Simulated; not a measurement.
# Ag3Hf3Si3, a composed functional: a self-consistent calculation at fixed positions

Program: an electronic-structure code (development build), plane waves with its own PAW datasets. The cell is a known structure type with other elements put in, then strained and with its atoms displaced. It was generated, and needn't be a real material.

## Input

Lengths are in Å, energies in eV and positions fractional. Keys for the starting density, mixing and convergence are left out.

```yaml
crystal:
  lattice:
    - [3.505719, 5.902658, -0.023991]
    - [-3.422023, 5.854337, -0.02212]
    - [-0.001106, -0.015739, 4.029409]
  atoms:
    - { symbol: Ag, position: [0.326297, 0.349638, 0.500391] }
    - { symbol: Ag, position: [0.673007, 0.680879, 0.406782] }
    - { symbol: Ag, position: [0.983091, 0.003432, 0.975431] }
    - { symbol: Hf, position: [0.611188, 0.407704, 0.032461] }
    - { symbol: Hf, position: [0.422153, 0.992127, 0.041661] }
    - { symbol: Hf, position: [0.983899, 0.61933, 0.991656] }
    - { symbol: Si, position: [0.262882, 0.776945, 0.584414] }
    - { symbol: Si, position: [0.757936, 0.030467, 0.476863] }
    - { symbol: Si, position: [0.979764, 0.21713, 0.492366] }
kpoints:
  mp_grid: { grid: [3, 3, 5], shift: [0.5, 0.5, 0.0] }
magnetization:
  spin_polarized: false
scf:
  occupations: { method: gaussian, width: 0.0345 }
  lower_state_search: "off"
hamiltonian:
  pseudopotentials: { kind: paw }
  xc: { exchange: r2scan, correlation: pbe }
basis:
  ecutwfc: 500
```

## Result

- Free energy: -71917.2792 eV per cell, -7990.8088 eV per atom (its zero depends on the PAW datasets)
- Energy extrapolated to zero smearing: -71917.2775 eV per cell
- Valence electrons: 147
- k-points at the start of the run: 23
- Spin: not polarised

Electrons near each atom are the smooth valence density's integral over a sphere (radii in Å: Ag 1.40, Hf 1.40, Si 1.40). The spheres may overlap, only waves up to 11 Å⁻¹ are summed, and the values aren't ionic charges.

| Atom | Electrons |
|---|---|
| Ag 1 | 18.29 |
| Ag 2 | 18.59 |
| Ag 3 | 18.74 |
| Hf 4 | 23.89 |
| Hf 5 | 23.86 |
| Hf 6 | 23.83 |
| Si 7 | 3.42 |
| Si 8 | 3.57 |
| Si 9 | 3.50 |

Long-wave Fourier components of the smooth valence density, as its integral over the cell times exp(-iG·r), in electrons:

| h k l | d, Å | Re | Im |
|---|---|---|---|
| 1 0 0 | 6.005 | -11.2 | 8.45 |
| 0 1 0 | 5.932 | -9.40 | 4.95 |
| 1 1 0 | 5.878 | -11.8 | 1.84 |
| 0 0 1 | 4.029 | 41.5 | -13.7 |
| 1 -1 0 | 3.464 | 15.6 | -32.9 |
| 2 1 0 | 3.432 | 20.6 | 37.3 |
| 1 2 0 | 3.390 | 11.6 | -39.4 |
| 1 0 -1 | 3.353 | 4.57 | -5.22 |
| 1 0 1 | 3.339 | 19.6 | 21.8 |
| 0 1 -1 | 3.339 | 9.79 | 1.78 |
| 1 1 -1 | 3.336 | 21.5 | -8.84 |
| 0 1 1 | 3.328 | 16.8 | 7.27 |
| 1 1 1 | 3.311 | 2.86 | 4.94 |
| 2 0 0 | 3.003 | 26.3 | 4.01 |

This state isn't known to be the ground state.
